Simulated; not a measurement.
# Ru4Tb2, PBE: a self-consistent calculation at fixed positions

Program: an electronic-structure code (development build), plane waves with its own PAW datasets. The cell is a known structure type with other elements put in, then strained and with its atoms displaced. It was generated, and needn't be a real material.

## Input

Lengths are in Å, energies in eV and positions fractional. Keys for the starting density, mixing and convergence are left out.

```yaml
crystal:
  lattice:
    - [0.103696, 3.879924, 3.766577]
    - [3.952883, 0.040287, 3.829985]
    - [3.743054, 3.733503, 0.250117]
  atoms:
    - { symbol: Ru, position: [0.629649, 0.630168, 0.6293] }
    - { symbol: Ru, position: [0.124252, 0.612545, 0.646237] }
    - { symbol: Ru, position: [0.624257, 0.635788, 0.149075] }
    - { symbol: Ru, position: [0.612215, 0.142031, 0.629659] }
    - { symbol: Tb, position: [0.995775, 0.994749, 0.993019] }
    - { symbol: Tb, position: [0.228656, 0.275547, 0.253082] }
kpoints:
  mp_grid: { grid: [4, 4, 5], shift: [0.0, 0.5, 0.5] }
magnetization:
  spin_polarized: false
scf:
  occupations: { method: fermi_dirac }
  lower_state_search: "off"
hamiltonian:
  pseudopotentials: { kind: paw }
  xc: pbe
basis:
  ecutwfc: 420
```

## Result

- Free energy: -43393.1394 eV per cell, -7232.1899 eV per atom (its zero depends on the PAW datasets)
- Energy extrapolated to zero smearing: -43392.3747 eV per cell
- Valence electrons: 102
- k-points at the start of the run: 40
- Spin: not polarised

Electrons near each atom are the smooth valence density's integral over a sphere (radii in Å: Ru 1.40, Tb 1.40). The spheres may overlap, only waves up to 11 Å⁻¹ are summed, and the values aren't ionic charges.

| Atom | Electrons |
|---|---|
| Ru 1 | 15.27 |
| Ru 2 | 15.31 |
| Ru 3 | 15.37 |
| Ru 4 | 15.27 |
| Tb 5 | 17.04 |
| Tb 6 | 17.06 |

Long-wave Fourier components of the smooth valence density, as its integral over the cell times exp(-iG·r), in electrons:

| h k l | d, Å | Re | Im |
|---|---|---|---|
| 1 1 1 | 4.483 | -4.26 | 0.79 |
| 0 1 0 | 4.414 | -6.09 | 2.89 |
| 1 0 0 | 4.315 | -1.40 | 2.98 |
| 0 0 1 | 4.095 | -2.84 | 3.84 |
| 0 1 1 | 3.785 | 2.94 | 3.11 |
| 1 0 1 | 3.782 | 3.17 | -0.84 |
| 1 1 0 | 3.660 | -2.07 | 1.16 |
| 1 2 1 | 2.750 | 21.0 | -0.42 |
| 1 -1 0 | 2.718 | 21.0 | 2.71 |
| 2 1 1 | 2.701 | 20.9 | 2.17 |
| 1 1 2 | 2.634 | 21.0 | 2.61 |
| 0 1 -1 | 2.564 | 20.0 | 0.08 |
| 1 0 -1 | 2.526 | 19.9 | -0.17 |
| 0 2 1 | 2.340 | 22.8 | 20.0 |

This state isn't known to be the ground state.
